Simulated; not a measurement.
# Mg2N4Be4, r2SCAN: a self-consistent calculation at fixed positions

Program: an electronic-structure code (development build), plane waves with its own PAW datasets. The cell is strained, with displaced atoms. It was generated, and needn't be a real material.

## Input

Lengths are in Å, energies in eV and positions fractional. Keys for the starting density, mixing and convergence are left out.

```yaml
crystal:
  lattice:
    - [4.457878, 2.57601, 0.006514]
    - [-1.4892, 2.581623, -0.001003]
    - [0.006471, 0.001741, 5.129318]
  atoms:
    - { symbol: Mg, position: [0.984067, 0.014659, 0.931204] }
    - { symbol: Mg, position: [0.495044, 0.444883, 0.002245] }
    - { symbol: "N", position: [0.159356, 0.573847, 0.303223] }
    - { symbol: "N", position: [0.687369, 0.028685, 0.238607] }
    - { symbol: "N", position: [0.300202, 0.997609, 0.74071] }
    - { symbol: "N", position: [0.832592, 0.517083, 0.72303] }
    - { symbol: Be, position: [0.15367, 0.47271, 0.660404] }
    - { symbol: Be, position: [0.645678, 0.962659, 0.633977] }
    - { symbol: Be, position: [0.353066, 0.92158, 0.346114] }
    - { symbol: Be, position: [0.876712, 0.499342, 0.384206] }
kpoints:
  mp_grid: { grid: [4, 6, 4], shift: [0.0, 0.0, 0.5] }
magnetization:
  spin_polarized: false
scf:
  occupations: { method: fermi_dirac }
  lower_state_search: "off"
hamiltonian:
  pseudopotentials: { kind: paw }
  xc: r2scan
basis:
  ecutwfc: 500
```

## Result

- Free energy: -5773.8364 eV per cell, -577.3836 eV per atom (its zero depends on the PAW datasets)
- Energy extrapolated to zero smearing: -5773.8364 eV per cell
- Valence electrons: 48
- k-points at the start of the run: 48
- Spin: not polarised

Electrons near each atom are the smooth valence density's integral over a sphere (radii in Å: Mg 1.40, N 1.02, Be 1.31). The spheres may overlap, only waves up to 11 Å⁻¹ are summed, and the values aren't ionic charges.

| Atom | Electrons |
|---|---|
| Mg 1 | 10.22 |
| Mg 2 | 9.71 |
| N 3 | 5.25 |
| N 4 | 5.02 |
| N 5 | 5.18 |
| N 6 | 5.26 |
| Be 7 | 3.93 |
| Be 8 | 2.93 |
| Be 9 | 3.58 |
| Be 10 | 3.73 |

Long-wave Fourier components of the smooth valence density, as the integral over the cell of the density times exp(-iG·r), in electrons:

| h k l | d, Å | Re | Im |
|---|---|---|---|
| 1 0 0 | 5.149 | 1.66 | 0.37 |
| 0 0 1 | 5.129 | 11.0 | 3.65 |
| 1 0 1 | 3.638 | -1.48 | 4.99 |
| 1 0 -1 | 3.629 | -2.44 | -2.20 |
| 0 1 0 | 2.980 | 0.58 | -1.36 |
| 1 1 0 | 2.580 | 8.26 | 3.06 |
| 1 -1 0 | 2.579 | 5.32 | -2.22 |
| 0 1 -1 | 2.578 | 0.56 | -5.99 |
| 0 1 1 | 2.576 | 2.13 | -1.02 |
| 2 0 0 | 2.574 | 5.26 | 1.22 |
| 0 0 2 | 2.565 | -0.93 | 5.05 |
| 1 1 1 | 2.306 | 21.6 | 3.02 |
| 1 -1 1 | 2.305 | 20.3 | 3.72 |
| 1 1 -1 | 2.304 | 2.85 | 1.41 |

This state isn't known to be the ground state.
